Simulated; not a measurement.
# Hf2Te2Ge2, a composed functional: a self-consistent calculation at fixed positions

Program: an electronic-structure code (development build), plane waves with its own PAW datasets. The cell is strained, with displaced atoms. It was generated, and needn't be a real material.

## Input

Lengths are in Å, energies in eV and positions fractional. Keys for the starting density, mixing and convergence are left out.

```yaml
crystal:
  lattice:
    - [3.902884, 0.001064, -0.039604]
    - [0.001064, 3.907841, -0.008675]
    - [-0.086985, -0.019053, 8.597542]
  atoms:
    - { symbol: Hf, position: [0.933307, 0.494397, 0.241481] }
    - { symbol: Hf, position: [0.460067, 0.963976, 0.733997] }
    - { symbol: Te, position: [0.026837, 0.48647, 0.638639] }
    - { symbol: Te, position: [0.441104, 0.006324, 0.405132] }
    - { symbol: Ge, position: [0.013221, 0.023742, 0.018106] }
    - { symbol: Ge, position: [0.468499, 0.499986, 0.018254] }
kpoints:
  mp_grid: { grid: [3, 3, 1], shift: [0, 0, 0] }
magnetization:
  spin_polarized: false
scf:
  occupations: { method: fermi_dirac }
hamiltonian:
  pseudopotentials: { kind: paw }
  xc:
    exchange: pbe
    correlation: pbe
    exx: { coeff: 0.32, omega: 0.13 }
basis:
  ecutwfc: 420
```

## Result

The hybrid ran on the mesh above. Its free energy and density were then corrected to a 5×5×2 mesh, by adding the change that a PBE run showed between the two meshes.

- Free energy: -54010.3223 eV per cell, -9001.7204 eV per atom (its zero depends on the PAW datasets)
- Valence electrons: 112
- k-points at the start of the run: 5
- Spin: not polarised

Electrons near each atom are the smooth valence density's integral over a sphere (radii in Å: Hf 1.40, Te 1.40, Ge 1.40). The spheres may overlap, only waves up to 11 Å⁻¹ are summed, and the values aren't ionic charges.

| Atom | Electrons |
|---|---|
| Hf 1 | 23.85 |
| Hf 2 | 23.92 |
| Te 3 | 14.38 |
| Te 4 | 14.27 |
| Ge 5 | 13.04 |
| Ge 6 | 13.07 |

Long-wave Fourier components of the smooth valence density, as its integral over the cell times exp(-iG·r), in electrons:

| h k l | d, Å | Re | Im |
|---|---|---|---|
| 0 0 1 | 8.596 | 3.42 | -0.10 |
| 0 0 2 | 4.298 | -16.4 | -12.2 |
| 0 1 0 | 3.908 | -0.60 | 0.75 |
| 1 0 0 | 3.902 | -0.31 | -5.95 |
| 1 0 -1 | 3.581 | -6.97 | 24.6 |
| 0 1 -1 | 3.563 | -0.34 | -24.5 |
| 0 1 1 | 3.551 | -9.73 | 22.3 |
| 1 0 1 | 3.526 | 15.8 | -19.7 |
| 1 0 -2 | 2.919 | -4.68 | 9.05 |
| 0 1 -2 | 2.898 | 5.52 | -20.5 |
| 0 1 2 | 2.885 | 5.35 | 11.5 |
| 0 0 3 | 2.865 | 29.5 | -10.1 |
| 1 0 2 | 2.860 | -2.93 | -21.1 |
| 1 1 0 | 2.762 | -28.1 | -17.2 |

This state isn't known to be the ground state.
